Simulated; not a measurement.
# Y2Cr2Br8, a composed functional: a self-consistent calculation at fixed positions

Program: an electronic-structure code (development build), plane waves with its own PAW datasets. The cell is a known structure type with other elements put in, then strained and with its atoms displaced. It was generated, and needn't be a real material.

## Input

Lengths are in Å, energies in eV and positions fractional. Keys for the starting density, mixing and convergence are left out.

```yaml
crystal:
  lattice:
    - [-4.636367, 4.676283, 4.095376]
    - [4.630619, -4.686596, 4.10057]
    - [4.640956, 4.691186, -4.10711]
  atoms:
    - { symbol: "Y", position: [0.002605, 0.002894, 0.0018] }
    - { symbol: "Y", position: [0.748883, 0.247341, 0.504432] }
    - { symbol: Cr, position: [0.49887, 0.495192, 0.997327] }
    - { symbol: Cr, position: [0.248937, 0.752556, 0.500452] }
    - { symbol: Br, position: [0.517306, 0.334074, 0.184215] }
    - { symbol: Br, position: [0.081546, 0.402556, 0.320903] }
    - { symbol: Br, position: [0.154211, 0.329512, 0.817574] }
    - { symbol: Br, position: [0.080226, 0.764298, 0.682461] }
    - { symbol: Br, position: [0.240397, 0.92184, 0.31675] }
    - { symbol: Br, position: [0.670918, 0.487389, 0.818435] }
    - { symbol: Br, position: [0.603681, 0.92, 0.682283] }
    - { symbol: Br, position: [0.66744, 0.846435, 0.178297] }
kpoints:
  mp_grid: { grid: [3, 3, 3], shift: [0.5, 0.0, 0.0] }
magnetization:
  spin_polarized: false
scf:
  occupations: { method: fermi_dirac }
  lower_state_search: "off"
hamiltonian:
  pseudopotentials: { kind: paw }
  xc:
    exchange: { pbe: { weight: 1.0, kappa: 1.044, mu: 0.2754 } }
    correlation: pbe
basis:
  ecutwfc: 420
```

## Result

- Free energy: -37108.4187 eV per cell, -3092.3682 eV per atom (its zero depends on the PAW datasets)
- Energy extrapolated to zero smearing: -37108.1375 eV per cell
- Valence electrons: 106
- k-points at the start of the run: 14
- Spin: not polarised

Electrons near each atom are the smooth valence density's integral over a sphere (radii in Å: Y 1.40, Cr 1.40, Br 1.40). The spheres may overlap, only waves up to 11 Å⁻¹ are summed, and the values aren't ionic charges.

| Atom | Electrons |
|---|---|
| Y 1 | 8.69 |
| Y 2 | 8.69 |
| Cr 3 | 14.32 |
| Cr 4 | 14.22 |
| Br 5 | 6.28 |
| Br 6 | 6.29 |
| Br 7 | 6.31 |
| Br 8 | 6.29 |
| Br 9 | 6.27 |
| Br 10 | 6.30 |
| Br 11 | 6.26 |
| Br 12 | 6.29 |

Long-wave Fourier components of the smooth valence density, as its integral over the cell times exp(-iG·r), in electrons:

| h k l | d, Å | Re | Im |
|---|---|---|---|
| 0 0 1 | 6.593 | 0.02 | 0.45 |
| 1 -1 0 | 6.586 | 0.24 | -0.72 |
| 0 1 -1 | 6.176 | -6.44 | -6.11 |
| 1 0 0 | 6.161 | -6.04 | -5.97 |
| 1 0 -1 | 6.145 | -5.82 | 5.88 |
| 0 1 0 | 6.136 | -5.66 | 5.45 |
| 1 -1 1 | 4.684 | 44.8 | 0.03 |
| 1 -1 -1 | 4.636 | 44.8 | -0.22 |
| 1 1 -1 | 4.098 | 0.46 | -0.30 |
| 0 1 -2 | 3.730 | -10.4 | 11.0 |
| 1 -2 1 | 3.725 | -10.3 | -10.3 |
| 1 0 1 | 3.721 | -11.0 | 10.5 |
| 2 -1 0 | 3.720 | -10.9 | 10.6 |
| 1 0 -2 | 3.711 | -11.1 | -10.3 |

This state isn't known to be the ground state.
